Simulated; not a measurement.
# Pt3ZnHf2, r2SCAN: a self-consistent calculation at fixed positions

Program: an electronic-structure code (development build), plane waves with its own PAW datasets. The cell is a known structure type with other elements put in, at an estimated volume, with no exact symmetry. It was generated, and needn't be a real material.

## Input

Lengths are in Å, energies in eV and positions fractional. Keys for the starting density, mixing and convergence are left out.

```yaml
crystal:
  lattice:
    - [3.62731809, 0.02253152, -0.00878057]
    - [0.02253152, 3.63906416, -0.0309855]
    - [-0.01924447, -0.06790803, 8.07096392]
  atoms:
    - { symbol: Pt, position: [0.448016, 0.505782, 0.009489] }
    - { symbol: Zn, position: [0.983973, 0.946184, 0.98514] }
    - { symbol: Hf, position: [0.002599, 0.45362, 0.734161] }
    - { symbol: Hf, position: [0.557713, 0.00545, 0.267475] }
    - { symbol: Pt, position: [0.033675, 0.479779, 0.394261] }
    - { symbol: Pt, position: [0.499933, 0.027787, 0.61958] }
kpoints:
  mp_grid: { grid: [5, 5, 3], shift: [0.5, 0.5, 0.0] }
magnetization:
  spin_polarized: false
scf:
  occupations: { method: fermi_dirac }
  lower_state_search: "off"
hamiltonian:
  pseudopotentials: { kind: paw }
  xc: r2scan
basis:
  ecutwfc: 500
```

## Result

- Free energy: -72405.9984 eV per cell, -12067.6664 eV per atom (its zero depends on the PAW datasets)
- Energy extrapolated to zero smearing: -72405.9523 eV per cell
- Valence electrons: 118
- k-points at the start of the run: 38
- Spin: not polarised

Electrons near each atom are the smooth valence density's integral over a sphere (radii in Å: Pt 1.40, Zn 1.40, Hf 1.40). The spheres may overlap, only waves up to 11 Å⁻¹ are summed, and the values aren't ionic charges.

| Atom | Electrons |
|---|---|
| Pt 1 | 17.24 |
| Zn 2 | 11.75 |
| Hf 3 | 24.14 |
| Hf 4 | 24.00 |
| Pt 5 | 17.13 |
| Pt 6 | 17.18 |

Long-wave Fourier components of the smooth valence density, as its integral over the cell times exp(-iG·r), in electrons:

| h k l | d, Å | Re | Im |
|---|---|---|---|
| 0 0 1 | 8.070 | -2.53 | 1.20 |
| 0 0 2 | 4.035 | -12.8 | 0.26 |
| 0 1 0 | 3.639 | -3.25 | -6.56 |
| 1 0 0 | 3.627 | -1.79 | 0.76 |
| 0 1 -1 | 3.338 | -7.99 | 25.9 |
| 1 0 -1 | 3.314 | -7.80 | -23.4 |
| 1 0 1 | 3.303 | 2.12 | 20.0 |
| 0 1 1 | 3.296 | 1.88 | -12.3 |
| 0 1 -2 | 2.725 | -2.88 | 17.7 |
| 1 0 -2 | 2.704 | -1.06 | -23.3 |
| 1 0 2 | 2.691 | -0.76 | 6.99 |
| 0 0 3 | 2.690 | 37.5 | -1.07 |
| 0 1 2 | 2.680 | -6.31 | -2.18 |
| 1 1 0 | 2.585 | -31.9 | 10.1 |

This state isn't known to be the ground state.
